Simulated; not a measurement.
# Cd4Cu2Hg, a composed functional: a self-consistent calculation at fixed positions

Program: an electronic-structure code (development build), plane waves with its own PAW datasets. The cell is a known structure type with other elements put in, then strained and with its atoms displaced. It was generated, and needn't be a real material.

## Input

Lengths are in Å, energies in eV and positions fractional. Keys for the starting density, mixing and convergence are left out.

```yaml
crystal:
  lattice:
    - [-0.001702, 5.299286, -0.00263]
    - [5.291842, -0.001702, -0.002688]
    - [2.647772, 2.651435, -5.327868]
  atoms:
    - { symbol: Cd, position: [0.406676, 0.392551, 0.750593] }
    - { symbol: Cd, position: [0.614701, 0.151521, 0.263215] }
    - { symbol: Cd, position: [0.862592, 0.867884, 0.756693] }
    - { symbol: Cd, position: [0.132221, 0.594994, 0.266192] }
    - { symbol: Cu, position: [0.744126, 0.253415, 0.489247] }
    - { symbol: Cu, position: [0.262668, 0.767722, 0.477895] }
    - { symbol: Hg, position: [0.007866, 0.008767, 0.99701] }
kpoints:
  mp_grid: { grid: [4, 4, 4], shift: [0.0, 0.0, 0.5] }
magnetization:
  spin_polarized: false
scf:
  occupations: { method: fermi_dirac }
  lower_state_search: "off"
hamiltonian:
  pseudopotentials: { kind: paw }
  xc: { exchange: b88, correlation: pbe }
basis:
  ecutwfc: 420
```

## Result

- Free energy: -60208.3000 eV per cell, -8601.1857 eV per atom (its zero depends on the PAW datasets)
- Energy extrapolated to zero smearing: -60208.2586 eV per cell
- Valence electrons: 138
- k-points at the start of the run: 32
- Spin: not polarised

Electrons near each atom are the smooth valence density's integral over a sphere (radii in Å: Cd 1.40, Cu 1.40, Hg 1.40). The spheres may overlap, only waves up to 11 Å⁻¹ are summed, and the values aren't ionic charges.

| Atom | Electrons |
|---|---|
| Cd 1 | 19.03 |
| Cd 2 | 19.24 |
| Cd 3 | 19.03 |
| Cd 4 | 19.08 |
| Cu 5 | 19.38 |
| Cu 6 | 19.00 |
| Hg 7 | 19.11 |

Long-wave Fourier components of the smooth valence density, as its integral over the cell times exp(-iG·r), in electrons:

| h k l | d, Å | Re | Im |
|---|---|---|---|
| 0 0 1 | 5.325 | -19.9 | -3.12 |
| 1 0 1 | 4.746 | 12.6 | -1.37 |
| 1 0 0 | 4.743 | 9.99 | 1.38 |
| 0 1 1 | 4.741 | 10.9 | 2.38 |
| 0 1 0 | 4.737 | 11.9 | -3.34 |
| 1 -1 0 | 3.746 | -16.4 | -2.16 |
| 1 1 1 | 3.743 | -16.7 | -0.45 |
| 1 1 2 | 3.064 | 33.7 | -50.6 |
| 1 -1 -1 | 3.064 | 44.3 | -55.4 |
| 1 -1 1 | 3.064 | 45.6 | 58.1 |
| 1 1 0 | 3.060 | 43.6 | 49.6 |
| 1 0 2 | 2.951 | 15.9 | -1.01 |
| 0 1 2 | 2.950 | 15.7 | 1.31 |
| 1 0 -1 | 2.948 | 18.9 | 0.88 |

This state isn't known to be the ground state.
